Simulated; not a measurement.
# Al4C4Mg2, a composed functional: a self-consistent calculation at fixed positions

Program: an electronic-structure code (development build), plane waves with its own PAW datasets. The cell is a slab in vacuum. It was generated, and needn't be a real material.

## Input

Lengths are in Å, energies in eV and positions fractional. Keys for the starting density, mixing and convergence are left out.

```yaml
crystal:
  lattice:
    - [5.879664, 0.0, 0.0]
    - [0.032206, -3.520822, 0.0]
    - [0.0, 0.0, 14.085558]
  atoms:
    - { symbol: Al, position: [0.390767, 0.202609, 0.176977] }
    - { symbol: Al, position: [0.35635, 0.701476, 0.394432] }
    - { symbol: Al, position: [0.632843, 0.240268, 0.041545] }
    - { symbol: Al, position: [0.631062, 0.701094, 0.247939] }
    - { symbol: C, position: [0.723777, 0.190452, 0.173348] }
    - { symbol: C, position: [0.708542, 0.714681, 0.402155] }
    - { symbol: C, position: [0.296047, 0.19812, 0.03889] }
    - { symbol: C, position: [0.268462, 0.743603, 0.245505] }
    - { symbol: Mg, position: [0.003293, 0.736844, 0.115298] }
    - { symbol: Mg, position: [0.011821, 0.332806, 0.331925] }
kpoints:
  mp_grid: { grid: [3, 5, 1], shift: [0.0, 0.5, 0.0] }
magnetization:
  spin_polarized: false
scf:
  occupations: { method: fermi_dirac }
  lower_state_search: "off"
hamiltonian:
  pseudopotentials: { kind: paw }
  xc: { exchange: { b88: 0.81, slater: 0.19 }, correlation: pbe }
basis:
  ecutwfc: 420
```

## Result

- Free energy: -6953.4138 eV per cell, -695.3414 eV per atom (its zero depends on the PAW datasets)
- Energy extrapolated to zero smearing: -6953.3471 eV per cell
- Valence electrons: 48
- k-points at the start of the run: 8
- Spin: not polarised

Electrons near each atom are the smooth valence density's integral over a sphere (radii in Å: Al 1.40, C 1.06, Mg 1.40). The spheres may overlap, only waves up to 11 Å⁻¹ are summed, and the values aren't ionic charges.

| Atom | Electrons |
|---|---|
| Al 1 | 3.10 |
| Al 2 | 2.13 |
| Al 3 | 2.45 |
| Al 4 | 2.69 |
| C 5 | 3.89 |
| C 6 | 3.33 |
| C 7 | 3.44 |
| C 8 | 3.75 |
| Mg 9 | 8.88 |
| Mg 10 | 8.89 |

Long-wave Fourier components of the smooth valence density, as its integral over the cell times exp(-iG·r), in electrons:

| h k l | d, Å | Re | Im |
|---|---|---|---|
| 0 0 1 | 14.086 | 6.77 | -33.2 |
| 0 0 2 | 7.043 | -6.03 | -3.52 |
| 1 0 0 | 5.879 | 9.40 | -0.79 |
| 1 0 1 | 5.426 | 0.62 | -10.8 |
| 1 0 -1 | 5.426 | 0.93 | 5.39 |
| 0 0 3 | 4.695 | 3.35 | -8.78 |
| 1 0 2 | 4.513 | -3.57 | -0.31 |
| 1 0 -2 | 4.513 | -2.39 | 0.59 |
| 1 0 3 | 3.669 | 5.58 | -8.84 |
| 1 0 -3 | 3.669 | 0.46 | 1.16 |
| 0 0 4 | 3.521 | -9.47 | -5.54 |
| 0 1 0 | 3.521 | -3.39 | 1.12 |
| 0 1 1 | 3.416 | 4.51 | 4.54 |
| 0 1 -1 | 3.416 | 2.60 | -1.77 |

This state isn't known to be the ground state.
